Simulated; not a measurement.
# Cs2CuBrF2, HSE06: a self-consistent calculation at fixed positions

Program: an electronic-structure code (development build), plane waves with its own PAW datasets. The cell is a known structure type with other elements put in, then strained and with its atoms displaced. It was generated, and needn't be a real material.

## Input

Lengths are in Å, energies in eV and positions fractional. Keys for the starting density, mixing and convergence are left out.

```yaml
crystal:
  lattice:
    - [4.541939, 0.042436, -0.023846]
    - [-2.234219, 3.899863, 0.039886]
    - [-2.313339, 1.359767, 10.428372]
  atoms:
    - { symbol: Cs, position: [0.750621, 0.272744, 0.2103], spin: 0.0 }
    - { symbol: Cs, position: [0.159652, 0.765482, 0.755235], spin: 0.0 }
    - { symbol: Cu, position: [0.442536, 0.488199, 0.529842], spin: 1.0 }
    - { symbol: Br, position: [0.038552, 0.003095, 0.003411], spin: 0.0 }
    - { symbol: F, position: [0.510484, 0.563692, 0.345761], spin: 0.0 }
    - { symbol: F, position: [0.57407, 0.394744, 0.685065], spin: 0.0 }
kpoints:
  mp_grid: { grid: [3, 3, 1], shift: [0, 0, 0] }
magnetization:
  spin_polarized: true
scf:
  occupations: { method: fermi_dirac }
hamiltonian:
  pseudopotentials: { kind: paw }
  xc: hse06
basis:
  ecutwfc: 420
```

## Result

The hybrid ran on the mesh above. Its free energy and density were then corrected to a 5×5×2 mesh, by adding the change that a PBE run showed between the two meshes.

- Free energy: -22381.3479 eV per cell, -3730.2247 eV per atom (its zero depends on the PAW datasets)
- Valence electrons: 58
- k-points at the start of the run: 5
- Spin: collinear, with every site's spin moment under 0.01 μB

Electrons near each atom are the smooth valence density's integral over a sphere (radii in Å: Cs 1.40, Cu 1.40, Br 1.40, F 0.96). The spheres may overlap, only waves up to 11 Å⁻¹ are summed, and the values aren't ionic charges.

| Atom | Electrons |
|---|---|
| Cs 1 | 6.71 |
| Cs 2 | 6.76 |
| Cu 3 | 19.07 |
| Br 4 | 6.14 |
| F 5 | 6.70 |
| F 6 | 6.87 |

Long-wave Fourier components of the smooth valence density, as its integral over the cell times exp(-iG·r), in electrons:

| h k l | d, Å | Re | Im |
|---|---|---|---|
| 0 0 1 | 10.406 | -15.8 | 4.13 |
| 0 0 2 | 5.203 | 3.18 | -7.54 |
| 1 0 0 | 3.930 | -20.1 | -2.81 |
| 0 1 0 | 3.883 | -22.4 | -2.60 |
| 1 -1 -1 | 3.876 | -24.6 | -5.68 |
| 1 0 -1 | 3.842 | 17.5 | 4.61 |
| 0 1 1 | 3.815 | 21.7 | -1.49 |
| 1 -1 0 | 3.767 | 19.8 | -3.24 |
| 1 0 1 | 3.530 | 29.7 | 3.43 |
| 1 -1 -2 | 3.510 | 24.6 | 9.61 |
| 0 1 -1 | 3.483 | 25.9 | 2.15 |
| 0 0 3 | 3.469 | -0.91 | 3.64 |
| 1 0 -2 | 3.349 | -7.60 | -11.4 |
| 0 1 2 | 3.342 | -12.5 | 4.08 |

This state isn't known to be the ground state.
